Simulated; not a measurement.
# Hg2Sn4S8, r2SCAN: a self-consistent calculation at fixed positions

Program: an electronic-structure code (development build), plane waves with its own PAW datasets. The cell is a known structure type with other elements put in, at an estimated volume. It was generated, and needn't be a real material.

## Input

Lengths are in Å, energies in eV and positions fractional. Keys for the starting density, mixing and convergence are left out.

```yaml
crystal:
  lattice:
    - [0.0, 5.448936, 5.448936]
    - [5.448936, 0.0, 5.448936]
    - [5.448936, 5.448936, 0.0]
  atoms:
    - { symbol: Hg, position: [0.0, 0.0, 0.0] }
    - { symbol: Hg, position: [0.25, 0.25, 0.25] }
    - { symbol: Sn, position: [0.625, 0.625, 0.625] }
    - { symbol: Sn, position: [0.125, 0.625, 0.625] }
    - { symbol: Sn, position: [0.625, 0.625, 0.125] }
    - { symbol: Sn, position: [0.625, 0.125, 0.625] }
    - { symbol: S, position: [0.388, 0.388, 0.388] }
    - { symbol: S, position: [0.414, 0.862, 0.862] }
    - { symbol: S, position: [0.388, 0.388, 0.836] }
    - { symbol: S, position: [0.862, 0.414, 0.862] }
    - { symbol: S, position: [0.836, 0.388, 0.388] }
    - { symbol: S, position: [0.862, 0.862, 0.862] }
    - { symbol: S, position: [0.388, 0.836, 0.388] }
    - { symbol: S, position: [0.862, 0.862, 0.414] }
kpoints:
  mp_grid: { grid: [3, 3, 3], shift: [0.0, 0.0, 0.0] }
magnetization:
  spin_polarized: false
scf:
  occupations: { method: gaussian, width: 0.037 }
  lower_state_search: "off"
hamiltonian:
  pseudopotentials: { kind: paw }
  xc: r2scan
basis:
  ecutwfc: 500
```

## Result

- Free energy: -59059.5144 eV per cell, -4218.5367 eV per atom (its zero depends on the PAW datasets)
- Energy extrapolated to zero smearing: -59059.5086 eV per cell
- Valence electrons: 144
- k-points at the start of the run: 4
- Spin: not polarised

Electrons near each atom are the smooth valence density's integral over a sphere (radii in Å: Hg 1.40, Sn 1.40, S 1.32). The spheres may overlap, only waves up to 11 Å⁻¹ are summed, and the values aren't ionic charges.

| Atom | Electrons |
|---|---|
| Hg 1 | 18.53 |
| Hg 2 | 18.53 |
| Sn 3 | 12.27 |
| Sn 4 | 12.27 |
| Sn 5 | 12.27 |
| Sn 6 | 12.27 |
| S 7 | 5.40 |
| S 8 | 5.40 |
| S 9 | 5.40 |
| S 10 | 5.40 |
| S 11 | 5.40 |
| S 12 | 5.40 |
| S 13 | 5.40 |
| S 14 | 5.40 |

Long-wave Fourier components of the smooth valence density, as its integral over the cell times exp(-iG·r), in electrons:

| h k l | d, Å | Re | Im |
|---|---|---|---|
| 0 0 1 | 6.292 | -2.64 | 2.64 |
| 0 1 0 | 6.292 | -2.64 | 2.64 |
| 1 0 0 | 6.292 | -2.64 | 2.64 |
| 1 1 1 | 6.292 | -2.64 | -2.64 |
| 0 1 -1 | 3.853 | 30.3 | 0.00 |
| 1 0 -1 | 3.853 | 30.3 | 0.00 |
| 1 1 2 | 3.853 | 30.3 | 0.00 |
| 1 2 1 | 3.853 | 30.3 | 0.00 |
| 1 -1 0 | 3.853 | 30.3 | 0.00 |
| 2 1 1 | 3.853 | 30.3 | 0.00 |
| 0 1 2 | 3.286 | 25.0 | 25.0 |
| 0 2 1 | 3.286 | 25.0 | 25.0 |
| 1 0 2 | 3.286 | 25.0 | 25.0 |
| 1 1 -1 | 3.286 | 25.0 | -25.0 |

This state isn't known to be the ground state.
